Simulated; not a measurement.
# PuO2, PBE +U with spin-orbit coupling: a self-consistent calculation at fixed positions

Program: an electronic-structure code (development build), plane waves with its own PAW datasets. The cell is a known structure type with other elements put in, at an estimated volume. It was generated, and needn't be a real material.

## Input

Lengths are in Å, energies in eV and positions fractional. Keys for the starting density, mixing and convergence are left out.

```yaml
crystal:
  lattice:
    - [0.0, 2.73582266, 2.73582266]
    - [2.73582266, 0.0, 2.73582266]
    - [2.73582266, 2.73582266, 0.0]
  atoms:
    - { symbol: Pu, position: [0.0, 0.0, 0.0] }
    - { symbol: O, position: [0.25, 0.25, 0.25] }
    - { symbol: O, position: [0.75, 0.75, 0.75] }
kpoints:
  mp_grid: { grid: [6, 6, 6], shift: [0.0, 0.0, 0.0] }
magnetization:
  noncollinear: true
  spin_orbit: true
scf:
  occupations: { method: fermi_dirac }
hamiltonian:
  pseudopotentials: { kind: paw_fr }
  xc: pbe
  hubbard:
    projectors: all-electron-ortho-atomic
    sites: [{ species: Pu, l: f, u_eff: 2.81 }]
basis:
  ecutwfc: 420
```

## Result

- Free energy: -16306.6843 eV per cell, -5435.5614 eV per atom (its zero depends on the PAW datasets)
- Energy extrapolated to zero smearing: -16306.6838 eV per cell
- Valence electrons: 28
- k-points at the start of the run: 16
- Spin: spinor wavefunctions, with every site's spin moment under 0.01 μB

Electrons near each atom are the smooth valence density's integral over a sphere (radii in Å: Pu 1.40, O 0.95). The spheres may overlap, only waves up to 11 Å⁻¹ are summed, and the values aren't ionic charges.

| Atom | Electrons |
|---|---|
| Pu 1 | 13.10 |
| O 2 | 5.71 |
| O 3 | 5.71 |

Eigenvalues of the Hubbard occupation matrices (spin and orbital together):

- Pu 1 5f: 0.05 0.05 0.05 0.05 0.06 0.06 0.06 0.06 0.19 0.19 0.99 0.99 0.99 0.99

Long-wave Fourier components of the smooth valence density, as the integral over the cell of the density times exp(-iG·r), in electrons:

| h k l | d, Å | Re | Im |
|---|---|---|---|
| 0 0 1 | 3.159 | 7.84 | 0.00 |
| 0 1 0 | 3.159 | 7.84 | 0.00 |
| 1 0 0 | 3.159 | 7.84 | 0.00 |
| 1 1 1 | 3.159 | 7.84 | 0.00 |
| 0 1 1 | 2.736 | -2.08 | 0.00 |
| 1 0 1 | 2.736 | -2.08 | 0.00 |
| 1 1 0 | 2.736 | -2.08 | 0.00 |
| 0 1 -1 | 1.935 | 8.91 | 0.00 |
| 1 0 -1 | 1.935 | 8.91 | 0.00 |
| 1 1 2 | 1.935 | 8.91 | 0.00 |
| 1 -1 0 | 1.935 | 8.91 | 0.00 |
| 1 2 1 | 1.935 | 8.91 | 0.00 |
| 2 1 1 | 1.935 | 8.91 | 0.00 |
| 0 1 2 | 1.650 | 1.80 | 0.00 |

A later search on this cell and these settings reached a state 403 meV per atom lower, so the state above isn't the ground state. An open f shell has many self-consistent states, and a run often ends in a higher one.
